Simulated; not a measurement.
# Ba2Br2F2, r2SCAN: a self-consistent calculation at fixed positions

Program: an electronic-structure code (development build), plane waves with its own PAW datasets. The cell matches entry 9011174 of the Crystallography Open Database, at 0.989 times its volume per atom.

## Input

Lengths are in Å, energies in eV and positions fractional. Keys for the starting density, mixing and convergence are left out.

```yaml
crystal:
  lattice:
    - [4.491634, 0.0, 0.0]
    - [0.0, 4.491634, 0.0]
    - [0.0, 0.0, 7.413986]
  atoms:
    - { symbol: Ba, position: [0.25, 0.25, 0.1911] }
    - { symbol: Ba, position: [0.75, 0.75, 0.8089] }
    - { symbol: Br, position: [0.25, 0.25, 0.6497] }
    - { symbol: Br, position: [0.75, 0.75, 0.3503] }
    - { symbol: F, position: [0.75, 0.25, 0.0] }
    - { symbol: F, position: [0.25, 0.75, 0.0] }
kpoints:
  mp_grid: { grid: [4, 4, 3], shift: [0.5, 0.5, 0.5] }
magnetization:
  spin_polarized: false
scf:
  occupations: { method: cold, width: 0.0126 }
  lower_state_search: "off"
hamiltonian:
  pseudopotentials: { kind: paw }
  xc: r2scan
total_charge: -2
basis:
  ecutwfc: 500
```

## Result

- Free energy: -19126.9152 eV per cell, -3187.8192 eV per atom (its zero depends on the PAW datasets)
- Energy extrapolated to zero smearing: -19126.9148 eV per cell
- Valence electrons: 50
- k-points at the start of the run: 6
- Spin: not polarised

Electrons near each atom are the smooth valence density's integral over a sphere (radii in Å: Ba 1.40, Br 1.40, F 0.96). The spheres may overlap, only waves up to 11 Å⁻¹ are summed, and the values aren't ionic charges.

| Atom | Electrons |
|---|---|
| Ba 1 | 7.54 |
| Ba 2 | 7.54 |
| Br 3 | 6.24 |
| Br 4 | 6.24 |
| F 5 | 6.77 |
| F 6 | 6.77 |

Long-wave Fourier components of the smooth valence density, as its integral over the cell times exp(-iG·r), in electrons:

| h k l | d, Å | Re | Im |
|---|---|---|---|
| 0 0 1 | 7.414 | 12.1 | 0.00 |
| 0 1 1 | 3.842 | -2.59 | 0.00 |
| 0 1 -1 | 3.842 | 2.59 | 0.00 |
| 1 0 1 | 3.842 | -2.59 | 0.00 |
| 1 0 -1 | 3.842 | 2.59 | 0.00 |
| 0 0 2 | 3.707 | 2.49 | 0.00 |
| 1 1 0 | 3.176 | -2.39 | 0.00 |
| 1 -1 0 | 3.176 | 2.39 | 0.00 |
| 1 1 1 | 2.920 | 11.7 | 0.00 |
| 1 1 -1 | 2.920 | 11.7 | 0.00 |
| 1 -1 1 | 2.920 | -11.7 | 0.00 |
| 1 -1 -1 | 2.920 | -11.7 | 0.00 |
| 0 1 2 | 2.859 | -9.27 | 0.00 |
| 0 1 -2 | 2.859 | 9.27 | 0.00 |

This state isn't known to be the ground state.
